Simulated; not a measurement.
# LaGa6, PBE: a self-consistent calculation at fixed positions

Program: an electronic-structure code (development build), plane waves with its own PAW datasets. The cell is a known structure type with other elements put in, at an estimated volume. It was generated, and needn't be a real material.

## Input

Lengths are in Å, energies in eV and positions fractional. Keys for the starting density, mixing and convergence are left out.

```yaml
crystal:
  lattice:
    - [5.247434, 0.0, 0.0]
    - [0.0, 5.247434, 0.0]
    - [0.0, 0.0, 5.247434]
  atoms:
    - { symbol: La, position: [0.0, 0.0, 0.0] }
    - { symbol: Ga, position: [0.5, 0.5, 0.2021] }
    - { symbol: Ga, position: [0.5, 0.5, 0.7979] }
    - { symbol: Ga, position: [0.2021, 0.5, 0.5] }
    - { symbol: Ga, position: [0.7979, 0.5, 0.5] }
    - { symbol: Ga, position: [0.5, 0.2021, 0.5] }
    - { symbol: Ga, position: [0.5, 0.7979, 0.5] }
kpoints:
  mp_grid: { grid: [4, 4, 4], shift: [0.5, 0.5, 0.5] }
magnetization:
  spin_polarized: false
scf:
  occupations: { method: methfessel_paxton, width: 0.0493 }
  lower_state_search: "off"
hamiltonian:
  pseudopotentials: { kind: paw }
  xc: pbe
basis:
  ecutwfc: 420
```

## Result

- Free energy: -28941.2349 eV per cell, -4134.4621 eV per atom (its zero depends on the PAW datasets)
- Energy extrapolated to zero smearing: -28941.2346 eV per cell
- Valence electrons: 89
- k-points at the start of the run: 4
- Spin: not polarised

Electrons near each atom are the smooth valence density's integral over a sphere (radii in Å: La 1.40, Ga 1.40). The spheres may overlap, only waves up to 11 Å⁻¹ are summed, and the values aren't ionic charges.

| Atom | Electrons |
|---|---|
| La 1 | 8.08 |
| Ga 2 | 13.11 |
| Ga 3 | 13.11 |
| Ga 4 | 13.11 |
| Ga 5 | 13.11 |
| Ga 6 | 13.11 |
| Ga 7 | 13.11 |

Long-wave Fourier components of the smooth valence density, as its integral over the cell times exp(-iG·r), in electrons:

| h k l | d, Å | Re | Im |
|---|---|---|---|
| 0 0 1 | 5.247 | -31.3 | 0.00 |
| 0 1 0 | 5.247 | -31.3 | 0.00 |
| 1 0 0 | 5.247 | -31.3 | 0.00 |
| 0 1 1 | 3.711 | 13.5 | 0.00 |
| 0 1 -1 | 3.711 | 13.5 | 0.00 |
| 1 0 1 | 3.711 | 13.5 | 0.00 |
| 1 0 -1 | 3.711 | 13.5 | 0.00 |
| 1 1 0 | 3.711 | 13.5 | 0.00 |
| 1 -1 0 | 3.711 | 13.5 | 0.00 |
| 1 1 1 | 3.030 | 20.3 | 0.00 |
| 1 1 -1 | 3.030 | 20.3 | 0.00 |
| 1 -1 1 | 3.030 | 20.3 | 0.00 |
| 1 -1 -1 | 3.030 | 20.3 | 0.00 |
| 0 0 2 | 2.624 | 22.9 | 0.00 |

This state isn't known to be the ground state.
